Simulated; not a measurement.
# Se6Lu6, r2SCAN: a self-consistent calculation at fixed positions

Program: an electronic-structure code (development build), plane waves with its own PAW datasets. The cell is a slab in vacuum. It was generated, and needn't be a real material.

## Input

Lengths are in Å, energies in eV and positions fractional. Keys for the starting density, mixing and convergence are left out.

```yaml
crystal:
  lattice:
    - [3.842162, 0.0, 0.0]
    - [1.769027, -3.365902, 0.0]
    - [0.0, 0.0, 35.21348513]
  atoms:
    - { symbol: Se, position: [0.728218, 0.70151, 0.28954559] }
    - { symbol: Se, position: [0.07597, 0.001131, 0.38463956] }
    - { symbol: Se, position: [0.468015, 0.247228, 0.47457584] }
    - { symbol: Se, position: [0.795734, 0.523265, 0.57088246] }
    - { symbol: Se, position: [0.101887, 0.83379, 0.66345875] }
    - { symbol: Se, position: [0.468104, 0.139656, 0.7586152] }
    - { symbol: Lu, position: [0.068742, 0.060211, 0.2413848] }
    - { symbol: Lu, position: [0.396087, 0.34187, 0.33575013] }
    - { symbol: Lu, position: [0.722542, 0.671789, 0.43315235] }
    - { symbol: Lu, position: [0.152058, 0.941268, 0.52131103] }
    - { symbol: Lu, position: [0.471882, 0.186502, 0.6172762] }
    - { symbol: Lu, position: [0.832737, 0.463861, 0.70825353] }
kpoints:
  mp_grid: { grid: [5, 5, 1], shift: [0.0, 0.5, 0.0] }
magnetization:
  spin_polarized: false
scf:
  occupations: { method: fermi_dirac }
  lower_state_search: "off"
hamiltonian:
  pseudopotentials: { kind: paw }
  xc: r2scan
efield:
  axis: 3
  dipole_correction: true
basis:
  ecutwfc: 500
```

## Result

- Free energy: -121349.1682 eV per cell, -10112.4307 eV per atom (its zero depends on the PAW datasets)
- Energy extrapolated to zero smearing: -121349.0776 eV per cell
- Valence electrons: 246
- k-points at the start of the run: 13
- Spin: not polarised

Electrons near each atom are the smooth valence density's integral over a sphere (radii in Å: Se 1.40, Lu 1.40). The spheres may overlap, only waves up to 11 Å⁻¹ are summed, and the values aren't ionic charges.

| Atom | Electrons |
|---|---|
| Se 1 | 15.35 |
| Se 2 | 15.33 |
| Se 3 | 15.51 |
| Se 4 | 15.36 |
| Se 5 | 15.43 |
| Se 6 | 14.97 |
| Lu 7 | 22.73 |
| Lu 8 | 22.95 |
| Lu 9 | 23.10 |
| Lu 10 | 23.01 |
| Lu 11 | 23.00 |
| Lu 12 | 22.93 |

Long-wave Fourier components of the smooth valence density, as its integral over the cell times exp(-iG·r), in electrons:

| h k l | d, Å | Re | Im |
|---|---|---|---|
| 0 0 1 | 35.214 | -137 | -4.40 |
| 0 0 2 | 17.607 | -25.0 | -2.33 |
| 0 0 3 | 11.738 | 37.0 | 3.63 |
| 0 0 4 | 8.803 | 25.2 | 7.00 |
| 0 0 5 | 7.043 | -17.0 | -8.89 |
| 0 0 6 | 5.869 | -18.1 | -0.54 |
| 0 0 7 | 5.030 | 2.10 | -1.74 |
| 0 0 8 | 4.402 | 14.6 | 12.4 |
| 0 0 9 | 3.913 | 7.65 | -1.09 |
| 0 0 10 | 3.521 | -13.1 | -28.7 |
| 1 0 0 | 3.401 | -1.10 | 2.81 |
| 1 0 1 | 3.385 | -3.00 | -11.3 |
| 1 0 -1 | 3.385 | 17.4 | 8.79 |
| 0 1 0 | 3.366 | 14.8 | -18.1 |

This state isn't known to be the ground state.
